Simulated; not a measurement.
# Tl2Br2, revPBE: a self-consistent calculation at fixed positions

Program: an electronic-structure code (development build), plane waves with its own PAW datasets. The cell is a slab in vacuum. It was generated, and needn't be a real material.

## Input

Lengths are in Å, energies in eV and positions fractional. Keys for the starting density, mixing and convergence are left out.

```yaml
crystal:
  lattice:
    - [5.720666, 0.0, 0.0]
    - [0.152036, -3.9374, 0.0]
    - [0.0, 0.0, 14.061471]
  atoms:
    - { symbol: Tl, position: [0.756158, 0.984313, 0.095458] }
    - { symbol: Tl, position: [0.215279, 0.000435, 0.293343] }
    - { symbol: Br, position: [0.260223, 0.481529, 0.092841] }
    - { symbol: Br, position: [0.725485, 0.457638, 0.295843] }
kpoints:
  mp_grid: { grid: [3, 5, 1], shift: [0.0, 0.0, 0.0] }
magnetization:
  spin_polarized: false
scf:
  occupations: { method: fermi_dirac }
  lower_state_search: "off"
hamiltonian:
  pseudopotentials: { kind: paw }
  xc: revpbe
basis:
  ecutwfc: 420
```

## Result

- Free energy: -28488.2609 eV per cell, -7122.0652 eV per atom (its zero depends on the PAW datasets)
- Energy extrapolated to zero smearing: -28488.2609 eV per cell
- Valence electrons: 40
- k-points at the start of the run: 8
- Spin: not polarised

Electrons near each atom are the smooth valence density's integral over a sphere (radii in Å: Tl 1.40, Br 1.40). The spheres may overlap, only waves up to 11 Å⁻¹ are summed, and the values aren't ionic charges.

| Atom | Electrons |
|---|---|
| Tl 1 | 11.11 |
| Tl 2 | 11.11 |
| Br 3 | 6.03 |
| Br 4 | 6.03 |

Long-wave Fourier components of the smooth valence density, as its integral over the cell times exp(-iG·r), in electrons:

| h k l | d, Å | Re | Im |
|---|---|---|---|
| 0 0 1 | 14.062 | 10.7 | -29.3 |
| 0 0 2 | 7.031 | -8.26 | -6.94 |
| 1 0 0 | 5.716 | 1.45 | 0.18 |
| 1 0 1 | 5.295 | -1.96 | 3.60 |
| 1 0 -1 | 5.295 | 1.34 | 6.33 |
| 0 0 3 | 4.687 | 7.78 | -4.48 |
| 1 0 2 | 4.435 | 5.38 | 5.95 |
| 1 0 -2 | 4.435 | -7.58 | 4.77 |
| 0 1 0 | 3.937 | 8.98 | -0.78 |
| 0 1 1 | 3.792 | 1.56 | -6.28 |
| 0 1 -1 | 3.792 | 3.25 | 7.49 |
| 1 0 3 | 3.624 | 8.04 | -3.36 |
| 1 0 -3 | 3.624 | -6.38 | -4.87 |
| 0 0 4 | 3.515 | -3.26 | -18.6 |

This state isn't known to be the ground state.
